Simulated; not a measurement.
# Ho2Ag2Co2, a composed functional: a self-consistent calculation at fixed positions

Program: an electronic-structure code (development build), plane waves with its own PAW datasets. The cell is a known structure type with other elements put in, at an estimated volume. It was generated, and needn't be a real material.

## Input

Lengths are in Å, energies in eV and positions fractional. Keys for the starting density, mixing and convergence are left out.

```yaml
crystal:
  lattice:
    - [2.13562112, 3.69900403, 0.0]
    - [-2.13562112, 3.69900403, 0.0]
    - [0.0, 0.0, 6.68935961]
  atoms:
    - { symbol: Ho, position: [0.0, 0.0, 0.0] }
    - { symbol: Ho, position: [0.0, 0.0, 0.5] }
    - { symbol: Ag, position: [0.3333, 0.3334, 0.6907] }
    - { symbol: Ag, position: [0.6666, 0.6667, 0.1907] }
    - { symbol: Co, position: [0.3333, 0.3334, 0.2802] }
    - { symbol: Co, position: [0.6666, 0.6667, 0.7802] }
kpoints:
  mp_grid: { grid: [5, 5, 3], shift: [0.0, 0.0, 0.5] }
magnetization:
  spin_polarized: false
scf:
  occupations: { method: gaussian, width: 0.0225 }
  lower_state_search: standard
hamiltonian:
  pseudopotentials: { kind: paw }
  xc: { exchange: r2scan, correlation: pbe }
basis:
  ecutwfc: 500
```

## Result

- Free energy: -48118.1588 eV per cell, -8019.6931 eV per atom (its zero depends on the PAW datasets)
- Energy extrapolated to zero smearing: -48118.1503 eV per cell
- Valence electrons: 114
- k-points at the start of the run: 24
- Spin: not polarised

Electrons near each atom are the smooth valence density's integral over a sphere (radii in Å: Ho 1.40, Ag 1.40, Co 1.39). The spheres may overlap, only waves up to 11 Å⁻¹ are summed, and the values aren't ionic charges.

| Atom | Electrons |
|---|---|
| Ho 1 | 19.02 |
| Ho 2 | 19.02 |
| Ag 3 | 18.43 |
| Ag 4 | 18.43 |
| Co 5 | 16.70 |
| Co 6 | 16.70 |

Long-wave Fourier components of the smooth valence density, as its integral over the cell times exp(-iG·r), in electrons:

| h k l | d, Å | Re | Im |
|---|---|---|---|
| 0 1 0 | 3.699 | 2.41 | 0.01 |
| 1 0 0 | 3.699 | 2.41 | -0.01 |
| 1 1 0 | 3.699 | 2.43 | 0.00 |
| 0 0 2 | 3.345 | -15.7 | -8.51 |
| 0 1 1 | 3.237 | -0.88 | 12.7 |
| 0 1 -1 | 3.237 | 0.89 | 12.7 |
| 1 0 1 | 3.237 | -0.89 | 12.7 |
| 1 0 -1 | 3.237 | 0.88 | 12.7 |
| 1 1 1 | 3.237 | 0.88 | -12.7 |
| 1 1 -1 | 3.237 | -0.88 | -12.7 |
| 0 1 2 | 2.481 | 41.7 | 3.07 |
| 0 1 -2 | 2.481 | 41.7 | -3.08 |
| 1 0 2 | 2.481 | 41.7 | 3.08 |
| 1 0 -2 | 2.481 | 41.7 | -3.07 |

This state isn't known to be the ground state.
